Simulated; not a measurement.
# Si2CaRh2, a composed functional: a self-consistent calculation at fixed positions

Program: an electronic-structure code (development build), plane waves with its own PAW datasets. The cell is a known structure type with other elements put in, at an estimated volume. It was generated, and needn't be a real material.

## Input

Lengths are in Å, energies in eV and positions fractional. Keys for the starting density, mixing and convergence are left out.

```yaml
crystal:
  lattice:
    - [0.0, 4.01770866, 0.0]
    - [4.01770866, 0.0, 0.0]
    - [2.00885433, 2.00885433, -4.97241194]
  atoms:
    - { symbol: Si, position: [0.384, 0.384, 0.232], spin: 0.0 }
    - { symbol: Si, position: [0.616, 0.616, 0.768], spin: 0.0 }
    - { symbol: Ca, position: [0.0, 0.0, 0.0], spin: 0.0 }
    - { symbol: Rh, position: [0.75, 0.25, 0.5], spin: 1.0 }
    - { symbol: Rh, position: [0.25, 0.75, 0.5], spin: 1.0 }
kpoints:
  mp_grid: { grid: [3, 3, 2], shift: [0, 0, 0] }
magnetization:
  spin_polarized: true
scf:
  occupations: { method: gaussian, width: 0.0324 }
hamiltonian:
  pseudopotentials: { kind: paw }
  xc:
    exchange: hjs_pbesol
    correlation: pbesol
    exx: { coeff: 0.329, omega: 0.249 }
basis:
  ecutwfc: 420
```

## Result

The hybrid ran on the mesh above. Its free energy and density were then corrected to a 5×5×4 mesh, by adding the change that a PBEsol run showed between the two meshes.

- Free energy: -15793.2241 eV per cell, -3158.6448 eV per atom (its zero depends on the PAW datasets)
- Valence electrons: 52
- k-points at the start of the run: 8
- Spin: collinear
- Total spin moment of the cell: about 0.1 μB

Electrons near each atom are the smooth valence density's integral over a sphere (radii in Å: Si 1.40, Ca 1.40, Rh 1.40). The spheres may overlap, only waves up to 11 Å⁻¹ are summed, and the values aren't ionic charges. The spin moments are the program's own, from other spheres that don't overlap.

| Atom | Electrons | Spin moment, μB |
|---|---|---|
| Si 1 | 3.87 | 0.03 |
| Si 2 | 3.87 | 0.03 |
| Ca 3 | 8.54 | 0.03 |
| Rh 4 | 16.59 | 0.04 |
| Rh 5 | 16.59 | 0.04 |

Long-wave Fourier components of the smooth valence density, as its integral over the cell times exp(-iG·r), in electrons:

| h k l | d, Å | Re | Im |
|---|---|---|---|
| 0 0 1 | 4.972 | -20.3 | 0.00 |
| 0 1 0 | 3.725 | 4.01 | 0.00 |
| 0 1 1 | 3.725 | 4.01 | 0.00 |
| 1 0 0 | 3.725 | 4.01 | 0.00 |
| 1 0 1 | 3.725 | 4.01 | 0.00 |
| 1 1 1 | 2.841 | -13.3 | 0.00 |
| 1 -1 0 | 2.841 | -13.3 | 0.00 |
| 0 1 2 | 2.557 | 5.48 | 0.00 |
| 0 1 -1 | 2.557 | 5.47 | 0.00 |
| 1 0 2 | 2.557 | 5.48 | 0.00 |
| 1 0 -1 | 2.557 | 5.47 | 0.00 |
| 0 0 2 | 2.486 | 21.3 | 0.00 |
| 1 1 0 | 2.467 | 22.4 | 0.00 |
| 1 1 2 | 2.467 | 22.4 | 0.00 |

This state isn't known to be the ground state.
